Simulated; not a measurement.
# Os, PBE with spin-orbit coupling: a self-consistent calculation at fixed positions

Program: an electronic-structure code (development build), plane waves with its own PAW datasets. The cell is a known structure type with other elements put in, then strained and with its atoms displaced. It was generated, and needn't be a real material.

## Input

Lengths are in Å, energies in eV and positions fractional. Keys for the starting density, mixing and convergence are left out.

```yaml
crystal:
  lattice:
    - [0.063897, 1.85924, 1.878723]
    - [1.87894, 0.041463, 1.901157]
    - [1.907736, 1.91047, 0.012667]
  atoms:
    - { symbol: Os, position: [0.996516, 0.005895, 0.031143], spin: 2, spin_axis: [0.70659, 0.70761, 0.00469] }
kpoints:
  mp_grid: { grid: [8, 8, 8], shift: [0.5, 0.0, 0.5] }
magnetization:
  noncollinear: true
  spin_orbit: true
scf:
  occupations: { method: methfessel_paxton, width: 0.0104 }
hamiltonian:
  pseudopotentials: { kind: paw_fr }
  xc: pbe
basis:
  ecutwfc: 420
```

## Result

- Free energy: -11413.4711 eV per cell, -11413.4711 eV per atom (its zero depends on the PAW datasets)
- Energy extrapolated to zero smearing: -11413.4711 eV per cell
- Valence electrons: 16
- k-points at the start of the run: 256
- Spin: spinor wavefunctions, with every site's spin moment under 0.01 μB

Electrons near each atom are the smooth valence density's integral over a sphere (radii in Å: Os 1.40). The spheres may overlap, only waves up to 11 Å⁻¹ are summed, and the values aren't ionic charges.

| Atom | Electrons |
|---|---|
| Os 1 | 15.49 |

Long-wave Fourier components of the smooth valence density, as its integral over the cell times exp(-iG·r), in electrons:

| h k l | d, Å | Re | Im |
|---|---|---|---|
| 1 1 1 | 2.204 | 5.88 | -1.26 |
| 0 0 1 | 2.185 | 5.80 | -1.15 |
| 0 1 0 | 2.139 | 5.69 | -0.21 |
| 1 0 0 | 2.105 | 5.54 | 0.12 |
| 1 1 0 | 1.883 | 4.49 | -0.07 |
| 1 0 1 | 1.862 | 4.34 | -0.76 |
| 0 1 1 | 1.859 | 4.25 | -1.01 |
| 1 1 2 | 1.350 | 1.68 | -0.72 |
| 1 2 1 | 1.336 | 1.70 | -0.43 |
| 0 1 -1 | 1.328 | 1.69 | 0.27 |
| 2 1 1 | 1.320 | 1.64 | -0.31 |
| 1 0 -1 | 1.311 | 1.59 | 0.35 |
| 1 -1 0 | 1.284 | 1.49 | 0.09 |
| 1 2 2 | 1.144 | 0.75 | -0.36 |

This state isn't known to be the ground state.
